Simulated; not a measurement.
# Sr2O6NH3, a composed functional: a self-consistent calculation at fixed positions

Program: an electronic-structure code (development build), plane waves with its own PAW datasets. The cell matches entry 7234257 of the Crystallography Open Database, at 0.961 times its volume per atom.

## Input

Lengths are in Å, energies in eV and positions fractional. Keys for the starting density, mixing and convergence are left out.

```yaml
crystal:
  lattice:
    - [6.51560106, 0.0, 0.0]
    - [-3.25780053, 5.64267411, 0.0]
    - [0.0, 0.0, 3.5110266]
  atoms:
    - { symbol: Sr, position: [0.6667, 0.3333, 0.0] }
    - { symbol: Sr, position: [0.3333, 0.6667, 0.0] }
    - { symbol: O, position: [0.0, 0.19, 0.0] }
    - { symbol: O, position: [0.19, 0.0, 0.0] }
    - { symbol: O, position: [0.81, 0.81, 0.0] }
    - { symbol: "N", position: [0.0, 0.0, 0.0] }
    - { symbol: O, position: [0.4532, 0.4532, 0.5] }
    - { symbol: O, position: [0.0, 0.5468, 0.5] }
    - { symbol: O, position: [0.5468, 0.0, 0.5] }
    - { symbol: H, position: [0.329, 0.3292, 0.5] }
    - { symbol: H, position: [0.0002, 0.671, 0.5] }
    - { symbol: H, position: [0.6708, 0.9998, 0.5] }
kpoints:
  mp_grid: { grid: [3, 3, 5], shift: [0.0, 0.0, 0.0] }
magnetization:
  spin_polarized: false
scf:
  occupations: { method: fermi_dirac, width: 0.0251 }
  lower_state_search: "off"
hamiltonian:
  pseudopotentials: { kind: paw }
  xc: { exchange: pbe, correlation: pbe }
basis:
  ecutwfc: 420
```

## Result

- Free energy: -10925.6884 eV per cell, -910.4740 eV per atom (its zero depends on the PAW datasets)
- Energy extrapolated to zero smearing: -10925.6884 eV per cell
- Valence electrons: 64
- k-points at the start of the run: 15
- Spin: not polarised

Electrons near each atom are the smooth valence density's integral over a sphere (radii in Å: Sr 1.40, O 0.95, N 1.02, H 0.66). The spheres may overlap, only waves up to 11 Å⁻¹ are summed, and the values aren't ionic charges.

| Atom | Electrons |
|---|---|
| Sr 1 | 8.09 |
| Sr 2 | 8.09 |
| O 3 | 6.03 |
| O 4 | 6.03 |
| O 5 | 6.03 |
| N 6 | 6.92 |
| O 7 | 6.02 |
| O 8 | 6.02 |
| O 9 | 6.02 |
| H 10 | 1.60 |
| H 11 | 1.60 |
| H 12 | 1.60 |

Long-wave Fourier components of the smooth valence density, as its integral over the cell times exp(-iG·r), in electrons:

| h k l | d, Å | Re | Im |
|---|---|---|---|
| 1 0 0 | 5.643 | 0.85 | 0.00 |
| 1 -1 0 | 5.643 | 0.84 | 0.00 |
| 0 1 0 | 5.643 | 0.85 | 0.00 |
| 0 0 1 | 3.511 | 12.0 | 0.00 |
| 2 -1 0 | 3.258 | 7.25 | -1.54 |
| 1 1 0 | 3.258 | 7.25 | 1.54 |
| 1 -2 0 | 3.258 | 7.25 | 1.54 |
| 1 0 1 | 2.981 | 10.2 | 0.00 |
| 1 0 -1 | 2.981 | 10.2 | 0.00 |
| 1 -1 1 | 2.981 | 10.2 | 0.00 |
| 1 -1 -1 | 2.981 | 10.2 | 0.00 |
| 0 1 1 | 2.981 | 10.2 | 0.00 |
| 0 1 -1 | 2.981 | 10.2 | 0.00 |
| 2 0 0 | 2.821 | 8.12 | 0.00 |

This state isn't known to be the ground state.
